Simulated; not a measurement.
# Fe2Na2N2, a composed functional: a self-consistent calculation at fixed positions

Program: an electronic-structure code (development build), plane waves with its own PAW datasets. The cell is a known structure type with other elements put in, at an estimated volume. It was generated, and needn't be a real material.

## Input

Lengths are in Å, energies in eV and positions fractional. Keys for the starting density, mixing and convergence are left out.

```yaml
crystal:
  lattice:
    - [1.49686, 2.592634, 0.0]
    - [-1.49686, 2.592634, 0.0]
    - [0.0, 0.0, 9.79022]
  atoms:
    - { symbol: Fe, position: [0.0, 0.0, 4.0e-05], spin: 4.0 }
    - { symbol: Fe, position: [0.0, 0.0, 0.50004], spin: 4.0 }
    - { symbol: Na, position: [0.3333, 0.3334, 0.2466] }
    - { symbol: Na, position: [0.6666, 0.6667, 0.7466] }
    - { symbol: "N", position: [0.6667, 0.6666, 0.098] }
    - { symbol: "N", position: [0.3334, 0.3333, 0.598] }
kpoints:
  mp_grid: { grid: [7, 7, 2], shift: [0, 0, 0] }
magnetization:
  spin_polarized: true
scf:
  occupations: { method: fermi_dirac }
hamiltonian:
  pseudopotentials: { kind: paw }
  xc: { preset: r2scan0, exx: 0.086 }
total_charge: -2
basis:
  ecutwfc: 500
```

## Result

- Free energy: -12694.8874 eV per cell, -2115.8146 eV per atom (its zero depends on the PAW datasets)
- Energy extrapolated to zero smearing: -12694.8696 eV per cell
- Valence electrons: 62
- k-points at the start of the run: 32
- Spin: collinear
- Total spin moment of the cell: about 6.6 μB

Electrons near each atom are the smooth valence density's integral over a sphere (radii in Å: Fe 1.40, Na 1.40, N 1.02). The spheres may overlap, only waves up to 11 Å⁻¹ are summed, and the values aren't ionic charges. The spin moments are the program's own, from other spheres that don't overlap.

| Atom | Electrons | Spin moment, μB |
|---|---|---|
| Fe 1 | 16.14 | 2.94 |
| Fe 2 | 16.14 | 2.94 |
| Na 3 | 8.85 | -0.01 |
| Na 4 | 8.85 | -0.01 |
| N 5 | 5.10 | 0.28 |
| N 6 | 5.10 | 0.28 |

Long-wave Fourier components of the smooth valence density, as its integral over the cell times exp(-iG·r), in electrons:

| h k l | d, Å | Re | Im |
|---|---|---|---|
| 0 0 2 | 4.895 | 15.1 | -9.06 |
| 1 0 0 | 2.593 | 11.5 | 0.00 |
| 0 1 0 | 2.593 | 11.5 | 0.00 |
| 1 1 0 | 2.593 | 11.5 | 0.00 |
| 1 0 1 | 2.506 | -7.56 | 3.86 |
| 1 0 -1 | 2.506 | 7.57 | 3.87 |
| 0 1 1 | 2.506 | -7.57 | 3.87 |
| 0 1 -1 | 2.506 | 7.56 | 3.86 |
| 1 1 1 | 2.506 | 7.57 | -3.87 |
| 1 1 -1 | 2.506 | -7.57 | -3.87 |
| 0 0 4 | 2.448 | 27.1 | -2.43 |
| 1 0 2 | 2.291 | 24.0 | 2.75 |
| 1 0 -2 | 2.291 | 24.0 | -2.74 |
| 0 1 2 | 2.291 | 24.0 | 2.74 |

This state isn't known to be the ground state. A hybrid can settle in a wrong state on a partly filled d or f shell, so these values are doubtful.
